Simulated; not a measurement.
# Eu2Cr2O8, a composed functional: a self-consistent calculation at fixed positions

Program: an electronic-structure code (development build), plane waves with its own PAW datasets. The cell is strained, with displaced atoms. It was generated, and needn't be a real material.

## Input

Lengths are in Å, energies in eV and positions fractional. Keys for the starting density, mixing and convergence are left out.

```yaml
crystal:
  lattice:
    - [-3.652816, 3.663556, 3.24524]
    - [3.60844, -3.584737, 3.104665]
    - [3.732665, 3.664586, -3.155302]
  atoms:
    - { symbol: Eu, position: [0.988716, 0.017792, 0.980616] }
    - { symbol: Eu, position: [0.744794, 0.259897, 0.483783] }
    - { symbol: Cr, position: [0.517126, 0.524769, 0.008727] }
    - { symbol: Cr, position: [0.226278, 0.717913, 0.493178] }
    - { symbol: O, position: [0.494643, 0.300369, 0.14341] }
    - { symbol: O, position: [0.06496, 0.400389, 0.300039] }
    - { symbol: O, position: [0.140018, 0.333067, 0.837465] }
    - { symbol: O, position: [0.118048, 0.776311, 0.685676] }
    - { symbol: O, position: [0.27007, 0.932593, 0.3451] }
    - { symbol: O, position: [0.673277, 0.498366, 0.811231] }
    - { symbol: O, position: [0.576845, 0.914292, 0.7138] }
    - { symbol: O, position: [0.628234, 0.840078, 0.163601] }
kpoints:
  mp_grid: { grid: [4, 4, 4], shift: [0.0, 0.5, 0.5] }
magnetization:
  spin_polarized: false
scf:
  occupations: { method: fermi_dirac, width: 0.0234 }
  lower_state_search: "off"
hamiltonian:
  pseudopotentials: { kind: paw }
  xc: { exchange: { rpw86: 0.1, slater: 0.9 }, correlation: lyp }
basis:
  ecutwfc: 420
```

## Result

- Free energy: -28056.5700 eV per cell, -2338.0475 eV per atom (its zero depends on the PAW datasets)
- Energy extrapolated to zero smearing: -28056.4722 eV per cell
- Valence electrons: 110
- k-points at the start of the run: 32
- Spin: not polarised

Electrons near each atom are the smooth valence density's integral over a sphere (radii in Å: Eu 1.40, Cr 1.40, O 0.95). The spheres may overlap, only waves up to 11 Å⁻¹ are summed, and the values aren't ionic charges.

| Atom | Electrons |
|---|---|
| Eu 1 | 14.79 |
| Eu 2 | 14.73 |
| Cr 3 | 16.02 |
| Cr 4 | 17.10 |
| O 5 | 5.64 |
| O 6 | 5.81 |
| O 7 | 5.60 |
| O 8 | 5.81 |
| O 9 | 5.61 |
| O 10 | 5.60 |
| O 11 | 5.60 |
| O 12 | 5.77 |

Long-wave Fourier components of the smooth valence density, as the integral over the cell of the density times exp(-iG·r), in electrons:

| h k l | d, Å | Re | Im |
|---|---|---|---|
| 0 0 1 | 5.243 | 3.03 | 0.62 |
| 1 -1 0 | 5.128 | -4.10 | 2.86 |
| 1 0 0 | 4.857 | -1.94 | -0.53 |
| 1 0 -1 | 4.835 | -3.31 | 1.58 |
| 0 1 0 | 4.768 | -2.34 | 0.37 |
| 0 1 -1 | 4.739 | 4.10 | -3.60 |
| 1 -1 -1 | 3.670 | 49.2 | 1.97 |
| 1 -1 1 | 3.663 | 50.1 | 8.29 |
| 1 1 -1 | 3.174 | -2.84 | -5.93 |
| 1 0 1 | 2.952 | -7.74 | 10.1 |
| 1 0 -2 | 2.937 | -3.46 | -10.1 |
| 0 1 1 | 2.933 | -6.26 | -4.93 |
| 2 -1 0 | 2.926 | -6.31 | 11.1 |
| 2 -1 -1 | 2.923 | -4.00 | -6.47 |

This state isn't known to be the ground state. Spin polarisation was switched off, and a magnetic state may lie much lower.
